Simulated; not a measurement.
# Tb2, PBEsol: a self-consistent calculation at fixed positions

Program: an electronic-structure code (development build), plane waves with its own PAW datasets. The cell matches entry 9010992 of the Crystallography Open Database, at 0.977 times its volume per atom.

## Input

Lengths are in Å, energies in eV and positions fractional. Keys for the starting density, mixing and convergence are left out.

```yaml
crystal:
  lattice:
    - [3.572927, 0.0, 0.0]
    - [-1.786464, 3.094248, 0.0]
    - [0.0, 0.0, 5.649213]
  atoms:
    - { symbol: Tb, position: [0.33333, 0.66667, 0.25] }
    - { symbol: Tb, position: [0.66666, 0.33333, 0.75] }
kpoints:
  mp_grid: { grid: [6, 6, 3], shift: [0.0, 0.0, 0.5] }
magnetization:
  spin_polarized: false
scf:
  occupations: { method: fermi_dirac }
  lower_state_search: "off"
hamiltonian:
  pseudopotentials: { kind: paw }
  xc: pbesol
basis:
  ecutwfc: 420
```

## Result

- Free energy: -19664.5764 eV per cell, -9832.2882 eV per atom (its zero depends on the PAW datasets)
- Energy extrapolated to zero smearing: -19663.7942 eV per cell
- Valence electrons: 38
- k-points at the start of the run: 14
- Spin: not polarised

Electrons near each atom are the smooth valence density's integral over a sphere (radii in Å: Tb 1.40). The spheres may overlap, only waves up to 11 Å⁻¹ are summed, and the values aren't ionic charges.

| Atom | Electrons |
|---|---|
| Tb 1 | 16.91 |
| Tb 2 | 16.91 |

Long-wave Fourier components of the smooth valence density, as its integral over the cell times exp(-iG·r), in electrons:

| h k l | d, Å | Re | Im |
|---|---|---|---|
| 0 1 0 | 3.094 | -11.9 | 0.00 |
| 1 0 0 | 3.094 | -11.9 | 0.00 |
| 1 -1 0 | 3.094 | -11.9 | 0.00 |
| 0 0 2 | 2.825 | -22.2 | 0.00 |
| 0 1 1 | 2.714 | 18.6 | 0.00 |
| 0 1 -1 | 2.714 | -18.6 | 0.00 |
| 1 0 1 | 2.714 | -18.6 | 0.00 |
| 1 0 -1 | 2.714 | 18.6 | 0.00 |
| 1 -1 1 | 2.714 | 18.6 | 0.00 |
| 1 -1 -1 | 2.714 | -18.6 | 0.00 |
| 0 1 2 | 2.086 | 8.25 | 0.00 |
| 0 1 -2 | 2.086 | 8.25 | 0.00 |
| 1 0 2 | 2.086 | 8.25 | 0.00 |
| 1 0 -2 | 2.086 | 8.25 | 0.00 |

This state isn't known to be the ground state.
